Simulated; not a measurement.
# SeCs2Cl6, a composed functional: a self-consistent calculation at fixed positions

Program: an electronic-structure code (development build), plane waves with its own PAW datasets. The cell matches entry 1010187 of the Crystallography Open Database, at 0.976 times its volume per atom.

## Input

Lengths are in Å, energies in eV and positions fractional. Keys for the starting density, mixing and convergence are left out.

```yaml
crystal:
  lattice:
    - [0.0, 5.088572, 5.088572]
    - [5.088572, 0.0, 5.088572]
    - [5.088572, 5.088572, 0.0]
  atoms:
    - { symbol: Se, position: [0.0, 0.0, 0.0] }
    - { symbol: Cs, position: [0.25, 0.25, 0.25] }
    - { symbol: Cs, position: [0.75, 0.75, 0.75] }
    - { symbol: Cl, position: [0.765, 0.235, 0.235] }
    - { symbol: Cl, position: [0.235, 0.765, 0.235] }
    - { symbol: Cl, position: [0.235, 0.765, 0.765] }
    - { symbol: Cl, position: [0.765, 0.235, 0.765] }
    - { symbol: Cl, position: [0.235, 0.235, 0.765] }
    - { symbol: Cl, position: [0.765, 0.765, 0.235] }
kpoints:
  mp_grid: { grid: [3, 3, 3], shift: [0.0, 0.0, 0.0] }
magnetization:
  spin_polarized: false
scf:
  occupations: { method: methfessel_paxton, width: 0.1896 }
  lower_state_search: "off"
hamiltonian:
  pseudopotentials: { kind: paw }
  xc: { exchange: r2scan, correlation: pbe }
basis:
  ecutwfc: 500
```

## Result

- Free energy: -23362.2767 eV per cell, -2595.8085 eV per atom (its zero depends on the PAW datasets)
- Energy extrapolated to zero smearing: -23362.2767 eV per cell
- Valence electrons: 76
- k-points at the start of the run: 4
- Spin: not polarised

Electrons near each atom are the smooth valence density's integral over a sphere (radii in Å: Se 1.40, Cs 1.40, Cl 1.28). The spheres may overlap, only waves up to 11 Å⁻¹ are summed, and the values aren't ionic charges.

| Atom | Electrons |
|---|---|
| Se 1 | 14.87 |
| Cs 2 | 6.71 |
| Cs 3 | 6.71 |
| Cl 4 | 6.23 |
| Cl 5 | 6.23 |
| Cl 6 | 6.23 |
| Cl 7 | 6.23 |
| Cl 8 | 6.23 |
| Cl 9 | 6.23 |

Long-wave Fourier components of the smooth valence density, as its integral over the cell times exp(-iG·r), in electrons:

| h k l | d, Å | Re | Im |
|---|---|---|---|
| 0 0 1 | 5.876 | 17.3 | 0.00 |
| 0 1 0 | 5.876 | 17.3 | 0.00 |
| 1 0 0 | 5.876 | 17.3 | 0.00 |
| 1 1 1 | 5.876 | 17.3 | 0.00 |
| 0 1 1 | 5.089 | 12.9 | 0.00 |
| 1 0 1 | 5.089 | 12.9 | 0.00 |
| 1 1 0 | 5.089 | 12.9 | 0.00 |
| 0 1 -1 | 3.598 | 11.3 | 0.00 |
| 1 0 -1 | 3.598 | 11.3 | 0.00 |
| 1 1 2 | 3.598 | 11.3 | 0.00 |
| 1 -1 0 | 3.598 | 11.3 | 0.00 |
| 1 2 1 | 3.598 | 11.3 | 0.00 |
| 2 1 1 | 3.598 | 11.3 | 0.00 |
| 0 1 2 | 3.068 | 10.1 | 0.00 |

This state isn't known to be the ground state.
